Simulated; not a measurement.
# F12Cl2Rb4, PBE: a self-consistent calculation at fixed positions

Program: an electronic-structure code (development build), plane waves with its own PAW datasets. The cell is a slab in vacuum. It was generated, and needn't be a real material.

## Input

Lengths are in Å, energies in eV and positions fractional. Keys for the starting density, mixing and convergence are left out.

```yaml
crystal:
  lattice:
    - [6.344517, 0.0, 0.0]
    - [3.292975, 5.492414, 0.0]
    - [0.0, 0.0, 20.713221]
  atoms:
    - { symbol: F, position: [0.437667, 0.059358, 0.163349] }
    - { symbol: F, position: [0.750781, 0.397089, 0.413375] }
    - { symbol: F, position: [0.306948, 0.296216, 0.083325] }
    - { symbol: F, position: [0.633383, 0.629162, 0.325438] }
    - { symbol: F, position: [0.91884, 0.275288, 0.082848] }
    - { symbol: F, position: [0.239103, 0.610144, 0.322111] }
    - { symbol: F, position: [0.050268, 0.037876, 0.162652] }
    - { symbol: F, position: [0.355461, 0.371514, 0.418884] }
    - { symbol: F, position: [0.052962, 0.427511, 0.184521] }
    - { symbol: F, position: [0.365507, 0.787014, 0.414467] }
    - { symbol: F, position: [0.300175, 0.929616, 0.08374] }
    - { symbol: F, position: [0.593201, 0.283926, 0.324257] }
    - { symbol: Cl, position: [0.156052, 0.214327, 0.126718] }
    - { symbol: Cl, position: [0.525483, 0.473266, 0.369387] }
    - { symbol: Rb, position: [0.519281, 0.509681, 0.193998] }
    - { symbol: Rb, position: [0.852242, 0.858907, 0.436077] }
    - { symbol: Rb, position: [0.851321, 0.826114, 0.060694] }
    - { symbol: Rb, position: [0.149612, 0.168928, 0.312476] }
kpoints:
  mp_grid: { grid: [4, 4, 1], shift: [0.5, 0.5, 0.0] }
magnetization:
  spin_polarized: false
scf:
  occupations: { method: fermi_dirac }
  lower_state_search: "off"
hamiltonian:
  pseudopotentials: { kind: paw }
  xc: pbe
basis:
  ecutwfc: 420
```

## Result

- Free energy: -24910.2507 eV per cell, -1383.9028 eV per atom (its zero depends on the PAW datasets)
- Energy extrapolated to zero smearing: -24910.1086 eV per cell
- Valence electrons: 134
- k-points at the start of the run: 8
- Spin: not polarised

Electrons near each atom are the smooth valence density's integral over a sphere (radii in Å: F 0.96, Cl 1.28, Rb 1.40). The spheres may overlap, only waves up to 11 Å⁻¹ are summed, and the values aren't ionic charges.

| Atom | Electrons |
|---|---|
| F 1 | 6.78 |
| F 2 | 6.87 |
| F 3 | 6.85 |
| F 4 | 6.77 |
| F 5 | 6.82 |
| F 6 | 6.72 |
| F 7 | 6.77 |
| F 8 | 6.71 |
| F 9 | 6.78 |
| F 10 | 6.69 |
| F 11 | 6.73 |
| F 12 | 7.04 |
| Cl 13 | 8.61 |
| Cl 14 | 9.19 |
| Rb 15 | 7.44 |
| Rb 16 | 7.42 |
| Rb 17 | 7.42 |
| Rb 18 | 7.44 |

Long-wave Fourier components of the smooth valence density, as its integral over the cell times exp(-iG·r), in electrons:

| h k l | d, Å | Re | Im |
|---|---|---|---|
| 0 0 1 | 20.713 | 0.57 | -91.1 |
| 0 0 2 | 10.357 | -3.96 | 0.15 |
| 0 0 3 | 6.904 | 1.46 | -50.6 |
| 1 1 0 | 5.546 | 6.01 | -12.7 |
| 0 1 0 | 5.492 | -9.68 | -16.4 |
| 1 0 0 | 5.441 | -7.05 | -15.4 |
| 1 1 1 | 5.357 | -30.1 | -14.7 |
| 1 1 -1 | 5.357 | -5.97 | -3.10 |
| 0 1 1 | 5.309 | 4.18 | -0.38 |
| 0 1 -1 | 5.309 | 32.8 | -21.3 |
| 1 0 1 | 5.263 | 3.82 | -2.58 |
| 1 0 -1 | 5.263 | 30.3 | -16.9 |
| 0 0 4 | 5.178 | -42.4 | -2.19 |
| 1 1 2 | 4.889 | -14.7 | 30.0 |

This state isn't known to be the ground state.
